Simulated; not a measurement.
# GaO2Si2, HSE06: a self-consistent calculation at fixed positions

Program: an electronic-structure code (development build), plane waves with its own PAW datasets. The cell is a known structure type with other elements put in, then strained and with its atoms displaced. It was generated, and needn't be a real material.

## Input

Lengths are in Å, energies in eV and positions fractional. Keys for the starting density, mixing and convergence are left out.

```yaml
crystal:
  lattice:
    - [3.809099, 0.008664, -0.05707]
    - [-1.897046, 3.324704, -0.027464]
    - [-0.091309, -0.103456, 6.025679]
  atoms:
    - { symbol: Ga, position: [0.966616, 0.000528, 0.999005] }
    - { symbol: O, position: [0.330036, 0.635497, 0.659036] }
    - { symbol: O, position: [0.666247, 0.333859, 0.362456] }
    - { symbol: Si, position: [0.377887, 0.750648, 0.29623] }
    - { symbol: Si, position: [0.62904, 0.344964, 0.698028] }
kpoints:
  mp_grid: { grid: [3, 3, 2], shift: [0, 0, 0] }
magnetization:
  spin_polarized: false
scf:
  occupations: { method: fermi_dirac, width: 0.066 }
hamiltonian:
  pseudopotentials: { kind: paw }
  xc: hse06
basis:
  ecutwfc: 420
```

## Result

The hybrid ran on the mesh above. Its free energy and density were then corrected to a 5×5×3 mesh, by adding the change that a PBE run showed between the two meshes.

- Free energy: -6186.4987 eV per cell, -1237.2997 eV per atom (its zero depends on the PAW datasets)
- Valence electrons: 33
- k-points at the start of the run: 10
- Spin: not polarised

Electrons near each atom are the smooth valence density's integral over a sphere (radii in Å: Ga 1.40, O 0.95, Si 1.40). The spheres may overlap, only waves up to 11 Å⁻¹ are summed, and the values aren't ionic charges.

| Atom | Electrons |
|---|---|
| Ga 1 | 11.77 |
| O 2 | 5.59 |
| O 3 | 5.63 |
| Si 4 | 3.04 |
| Si 5 | 3.17 |

Long-wave Fourier components of the smooth valence density, as its integral over the cell times exp(-iG·r), in electrons:

| h k l | d, Å | Re | Im |
|---|---|---|---|
| 0 0 1 | 6.021 | 3.36 | 0.50 |
| 0 1 0 | 3.328 | 3.29 | -0.35 |
| 1 0 0 | 3.310 | 2.97 | 1.96 |
| 1 -1 0 | 3.300 | 4.18 | 2.03 |
| 0 0 2 | 3.010 | 4.78 | 0.43 |
| 0 1 -1 | 2.955 | 16.2 | 1.85 |
| 1 0 -1 | 2.955 | 6.76 | 1.50 |
| 1 -1 -1 | 2.905 | 16.0 | 1.36 |
| 1 -1 1 | 2.882 | 6.06 | 2.94 |
| 0 1 1 | 2.872 | 7.82 | -0.44 |
| 1 0 1 | 2.850 | 16.3 | 1.41 |
| 1 0 -2 | 2.276 | 14.5 | 2.46 |
| 0 1 -2 | 2.271 | 3.56 | -1.27 |
| 1 -1 -2 | 2.234 | 2.38 | 1.39 |

This state isn't known to be the ground state.
